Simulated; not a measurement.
# Ti6Ni2, a composed functional: a self-consistent calculation at fixed positions

Program: an electronic-structure code (development build), plane waves with its own PAW datasets. The cell is a known structure type with other elements put in, at an estimated volume. It was generated, and needn't be a real material.

## Input

Lengths are in Å, energies in eV and positions fractional. Keys for the starting density, mixing and convergence are left out.

```yaml
crystal:
  lattice:
    - [2.79349864, 4.83848226, 0.0]
    - [-2.79349864, 4.83848226, 0.0]
    - [0.0, 0.0, 4.52077715]
  atoms:
    - { symbol: Ti, position: [0.8333, 0.3334, 0.25] }
    - { symbol: Ti, position: [0.6666, 0.1667, 0.75] }
    - { symbol: Ti, position: [0.8333, 0.8333, 0.25] }
    - { symbol: Ti, position: [0.1667, 0.6666, 0.75] }
    - { symbol: Ti, position: [0.3334, 0.8333, 0.25] }
    - { symbol: Ti, position: [0.1667, 0.1667, 0.75] }
    - { symbol: Ni, position: [0.3333, 0.3334, 0.25] }
    - { symbol: Ni, position: [0.6666, 0.6667, 0.75] }
kpoints:
  mp_grid: { grid: [4, 4, 4], shift: [0.0, 0.0, 0.0] }
magnetization:
  spin_polarized: false
scf:
  occupations: { method: fermi_dirac }
  lower_state_search: "off"
hamiltonian:
  pseudopotentials: { kind: paw }
  xc: { exchange: r2scan, correlation: pbesol }
basis:
  ecutwfc: 500
```

## Result

- Free energy: -26746.4845 eV per cell, -3343.3106 eV per atom (its zero depends on the PAW datasets)
- Energy extrapolated to zero smearing: -26746.2975 eV per cell
- Valence electrons: 108
- k-points at the start of the run: 21
- Spin: not polarised

Electrons near each atom are the smooth valence density's integral over a sphere (radii in Å: Ti 1.40, Ni 1.38). The spheres may overlap, only waves up to 11 Å⁻¹ are summed, and the values aren't ionic charges.

| Atom | Electrons |
|---|---|
| Ti 1 | 10.98 |
| Ti 2 | 10.98 |
| Ti 3 | 10.98 |
| Ti 4 | 10.98 |
| Ti 5 | 10.98 |
| Ti 6 | 10.98 |
| Ni 7 | 17.76 |
| Ni 8 | 17.76 |

Long-wave Fourier components of the smooth valence density, as its integral over the cell times exp(-iG·r), in electrons:

| h k l | d, Å | Re | Im |
|---|---|---|---|
| 1 1 0 | 4.838 | -6.40 | 0.00 |
| 0 1 0 | 4.838 | -6.41 | 0.01 |
| 1 0 0 | 4.838 | -6.41 | -0.01 |
| 1 1 1 | 3.303 | 11.1 | 0.00 |
| 1 1 -1 | 3.303 | -11.1 | 0.00 |
| 0 1 1 | 3.303 | -11.1 | 0.01 |
| 0 1 -1 | 3.303 | 11.1 | -0.01 |
| 1 0 1 | 3.303 | -11.1 | -0.01 |
| 1 0 -1 | 3.303 | 11.1 | 0.01 |
| 1 2 0 | 2.793 | 12.8 | -0.01 |
| 2 1 0 | 2.793 | 12.8 | 0.01 |
| 1 -1 0 | 2.793 | 12.8 | 0.02 |
| 2 2 0 | 2.419 | -29.9 | 0.00 |
| 0 2 0 | 2.419 | -29.9 | 0.01 |

This state isn't known to be the ground state.
